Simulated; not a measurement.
# Ni4Si6, a composed functional: a self-consistent calculation at fixed positions

Program: an electronic-structure code (development build), plane waves with its own PAW datasets. The cell is a known structure type with other elements put in, then strained and with its atoms displaced. It was generated, and needn't be a real material.

## Input

Lengths are in Å, energies in eV and positions fractional. Keys for the starting density, mixing and convergence are left out.

```yaml
crystal:
  lattice:
    - [3.044251, 2.446238, 0.019446]
    - [2.926409, -2.303066, -0.083399]
    - [0.111474, -0.217801, -10.403534]
  atoms:
    - { symbol: Ni, position: [0.197654, 0.209397, 0.001229] }
    - { symbol: Ni, position: [0.796734, 0.750734, 0.511376] }
    - { symbol: Ni, position: [0.787754, 0.810422, 0.996017] }
    - { symbol: Ni, position: [0.201649, 0.221606, 0.494408] }
    - { symbol: Si, position: [0.348984, 0.672512, 0.430917] }
    - { symbol: Si, position: [0.694658, 0.328173, 0.923344] }
    - { symbol: Si, position: [0.671114, 0.303212, 0.562999] }
    - { symbol: Si, position: [0.302934, 0.736217, 0.072341] }
    - { symbol: Si, position: [0.197246, 0.845409, 0.750458] }
    - { symbol: Si, position: [0.813944, 0.188315, 0.249446] }
kpoints:
  mp_grid: { grid: [5, 5, 2], shift: [0.0, 0.5, 0.5] }
magnetization:
  spin_polarized: false
scf:
  occupations: { method: fermi_dirac }
  lower_state_search: "off"
hamiltonian:
  pseudopotentials: { kind: paw }
  xc: { exchange: rpbe, correlation: lda }
basis:
  ecutwfc: 420
```

## Result

- Free energy: -27410.0119 eV per cell, -2741.0012 eV per atom (its zero depends on the PAW datasets)
- Energy extrapolated to zero smearing: -27409.9552 eV per cell
- Valence electrons: 96
- k-points at the start of the run: 25
- Spin: not polarised

Electrons near each atom are the smooth valence density's integral over a sphere (radii in Å: Ni 1.38, Si 1.40). The spheres may overlap, only waves up to 11 Å⁻¹ are summed, and the values aren't ionic charges.

| Atom | Electrons |
|---|---|
| Ni 1 | 18.84 |
| Ni 2 | 18.92 |
| Ni 3 | 18.83 |
| Ni 4 | 18.86 |
| Si 5 | 4.72 |
| Si 6 | 4.49 |
| Si 7 | 5.07 |
| Si 8 | 4.86 |
| Si 9 | 2.74 |
| Si 10 | 2.74 |

Long-wave Fourier components of the smooth valence density, as its integral over the cell times exp(-iG·r), in electrons:

| h k l | d, Å | Re | Im |
|---|---|---|---|
| 0 0 1 | 10.394 | -0.09 | 0.90 |
| 0 0 2 | 5.197 | 66.5 | -0.39 |
| 1 0 0 | 3.804 | 15.2 | 0.51 |
| 0 1 0 | 3.625 | 11.1 | -0.41 |
| 1 0 -1 | 3.596 | 1.83 | 0.01 |
| 1 0 1 | 3.550 | -1.35 | 0.37 |
| 0 1 1 | 3.474 | 4.77 | -0.36 |
| 0 0 3 | 3.465 | -0.16 | 2.28 |
| 0 1 -1 | 3.374 | 8.94 | -0.59 |
| 1 0 -2 | 3.100 | 12.0 | 0.74 |
| 0 1 2 | 3.041 | 11.3 | -0.48 |
| 1 0 2 | 3.041 | 15.3 | 0.03 |
| 1 1 0 | 2.982 | -41.5 | -2.69 |
| 0 1 -2 | 2.910 | 6.89 | -0.24 |

This state isn't known to be the ground state.
